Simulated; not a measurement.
# ClBi2O4Yb, PBEsol +U: a self-consistent calculation at fixed positions

Program: an electronic-structure code (development build), plane waves with its own PAW datasets. The cell is strained, with displaced atoms. It was generated, and needn't be a real material.

## Input

Lengths are in Å, energies in eV and positions fractional. Keys for the starting density, mixing and convergence are left out.

```yaml
crystal:
  lattice:
    - [3.799957, 0.002463, 0.008726]
    - [0.002463, 3.796147, -0.006375]
    - [0.020191, -0.014753, 8.788519]
  atoms:
    - { symbol: Cl, position: [0.971028, 0.979666, 0.502108] }
    - { symbol: Bi, position: [0.506325, 0.510484, 0.72978] }
    - { symbol: Bi, position: [0.489024, 0.524185, 0.281776] }
    - { symbol: O, position: [0.510827, 0.003451, 0.83975] }
    - { symbol: O, position: [0.991841, 0.484531, 0.846935] }
    - { symbol: O, position: [0.511065, 0.991767, 0.149925] }
    - { symbol: O, position: [0.996354, 0.475681, 0.150428] }
    - { symbol: Yb, position: [0.998389, 0.986787, 0.00748] }
kpoints:
  mp_grid: { grid: [5, 5, 2], shift: [0.0, 0.0, 0.0] }
magnetization:
  spin_polarized: true
scf:
  occupations: { method: methfessel_paxton, width: 0.0565 }
hamiltonian:
  pseudopotentials: { kind: paw }
  xc: pbesol
  hubbard:
    projectors: all-electron-ortho-atomic
    sites: [{ species: Yb, l: f, u: 4.13, j: 0.95 }]
    double_counting: amf
basis:
  ecutwfc: 420
```

## Result

- Free energy: -41470.2954 eV per cell, -5183.7869 eV per atom (its zero depends on the PAW datasets)
- Energy extrapolated to zero smearing: -41470.2954 eV per cell
- Valence electrons: 85
- k-points at the start of the run: 26
- Spin: collinear
- Total spin moment of the cell: about -1.0 μB

Electrons near each atom are the smooth valence density's integral over a sphere (radii in Å: Cl 1.28, Bi 1.40, O 0.95, Yb 1.40). The spheres may overlap, only waves up to 11 Å⁻¹ are summed, and the values aren't ionic charges. The spin moments are the program's own, from other spheres that don't overlap.

| Atom | Electrons | Spin moment, μB |
|---|---|---|
| Cl 1 | 6.17 | 0.00 |
| Bi 2 | 12.94 | 0.00 |
| Bi 3 | 12.78 | 0.00 |
| O 4 | 5.74 | -0.01 |
| O 5 | 5.73 | -0.01 |
| O 6 | 5.72 | -0.01 |
| O 7 | 5.71 | -0.01 |
| Yb 8 | 22.08 | -0.95 |

Eigenvalues of the Hubbard occupation matrices (spin up; spin down):

- Yb 8 4f: 0.06 1.00 1.00 1.00 1.00 1.00 1.00; 1.00 1.00 1.00 1.00 1.00 1.00 1.00

Long-wave Fourier components of the smooth valence density, as its integral over the cell times exp(-iG·r), in electrons:

| h k l | d, Å | Re | Im |
|---|---|---|---|
| 0 0 1 | 8.788 | 24.9 | -0.51 |
| 0 0 2 | 4.394 | -2.97 | -0.84 |
| 1 0 0 | 3.800 | 3.74 | 1.81 |
| 0 1 0 | 3.796 | 3.87 | 3.07 |
| 1 0 1 | 3.494 | 15.7 | -0.97 |
| 0 1 -1 | 3.489 | 15.4 | 0.83 |
| 1 0 -1 | 3.482 | 17.8 | 1.14 |
| 0 1 1 | 3.481 | 17.2 | -0.89 |
| 0 0 3 | 2.929 | 2.56 | -3.99 |
| 1 0 2 | 2.881 | 33.8 | -1.78 |
| 0 1 -2 | 2.877 | 32.8 | 3.29 |
| 0 1 2 | 2.868 | 32.5 | -2.14 |
| 1 0 -2 | 2.868 | 33.2 | 3.01 |
| 1 1 0 | 2.687 | 15.1 | 0.13 |

This state isn't known to be the ground state.
